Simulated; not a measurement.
# O8Be6Sr2, r2SCAN: a self-consistent calculation at fixed positions

Program: an electronic-structure code (development build), plane waves with its own PAW datasets. The cell matches entry 2106976 of the Crystallography Open Database, at 0.975 times its volume per atom.

## Input

Lengths are in Å, energies in eV and positions fractional. Keys for the starting density, mixing and convergence are left out.

```yaml
crystal:
  lattice:
    - [4.557791, 0.0, 0.0]
    - [-2.278896, 3.947164, 0.0]
    - [0.0, 0.0, 8.855568]
  atoms:
    - { symbol: O, position: [0.66667, 0.33333, 0.25] }
    - { symbol: O, position: [0.33333, 0.66667, 0.75] }
    - { symbol: Be, position: [0.0, 0.0, 0.0] }
    - { symbol: Be, position: [0.0, 0.0, 0.5] }
    - { symbol: O, position: [0.66629, 0.0, 0.0] }
    - { symbol: O, position: [0.33371, 0.33371, 0.5] }
    - { symbol: O, position: [0.0, 0.66629, 0.0] }
    - { symbol: O, position: [0.66629, 0.0, 0.5] }
    - { symbol: O, position: [0.33371, 0.33371, 0.0] }
    - { symbol: O, position: [0.0, 0.66629, 0.5] }
    - { symbol: Sr, position: [0.33333, 0.66667, 0.25] }
    - { symbol: Sr, position: [0.66667, 0.33333, 0.75] }
    - { symbol: Be, position: [0.33333, 0.66667, 0.57075] }
    - { symbol: Be, position: [0.33334, 0.66667, 0.92925] }
    - { symbol: Be, position: [0.66667, 0.33333, 0.07075] }
    - { symbol: Be, position: [0.66667, 0.33334, 0.42925] }
kpoints:
  mp_grid: { grid: [5, 5, 2], shift: [0.0, 0.0, 0.5] }
magnetization:
  spin_polarized: false
scf:
  occupations: { method: fermi_dirac }
  lower_state_search: "off"
hamiltonian:
  pseudopotentials: { kind: paw }
  xc: r2scan
basis:
  ecutwfc: 500
```

## Result

- Free energy: -12245.9197 eV per cell, -765.3700 eV per atom (its zero depends on the PAW datasets)
- Energy extrapolated to zero smearing: -12245.9197 eV per cell
- Valence electrons: 80
- k-points at the start of the run: 5
- Spin: not polarised

Electrons near each atom are the smooth valence density's integral over a sphere (radii in Å: O 0.95, Be 1.31, Sr 1.40). The spheres may overlap, only waves up to 11 Å⁻¹ are summed, and the values aren't ionic charges.

| Atom | Electrons |
|---|---|
| O 1 | 5.85 |
| O 2 | 5.85 |
| Be 3 | 5.11 |
| Be 4 | 5.11 |
| O 5 | 5.95 |
| O 6 | 5.95 |
| O 7 | 5.95 |
| O 8 | 5.95 |
| O 9 | 5.95 |
| O 10 | 5.95 |
| Sr 11 | 8.08 |
| Sr 12 | 8.08 |
| Be 13 | 4.71 |
| Be 14 | 4.71 |
| Be 15 | 4.71 |
| Be 16 | 4.71 |

Long-wave Fourier components of the smooth valence density, as its integral over the cell times exp(-iG·r), in electrons:

| h k l | d, Å | Re | Im |
|---|---|---|---|
| 0 0 2 | 4.428 | 13.1 | 0.00 |
| 1 -1 0 | 3.947 | -11.6 | 0.00 |
| 1 0 0 | 3.947 | -11.6 | 0.00 |
| 0 1 0 | 3.947 | -11.6 | 0.00 |
| 1 -1 1 | 3.605 | -0.19 | 0.00 |
| 1 -1 -1 | 3.605 | 0.19 | 0.00 |
| 0 1 1 | 3.605 | -0.19 | 0.00 |
| 0 1 -1 | 3.605 | 0.19 | 0.00 |
| 1 0 1 | 3.605 | 0.19 | 0.00 |
| 1 0 -1 | 3.605 | -0.19 | 0.00 |
| 1 -1 2 | 2.946 | 9.61 | 0.00 |
| 1 -1 -2 | 2.946 | 9.61 | 0.00 |
| 0 1 2 | 2.946 | 9.61 | 0.00 |
| 0 1 -2 | 2.946 | 9.61 | 0.00 |

This state isn't known to be the ground state.
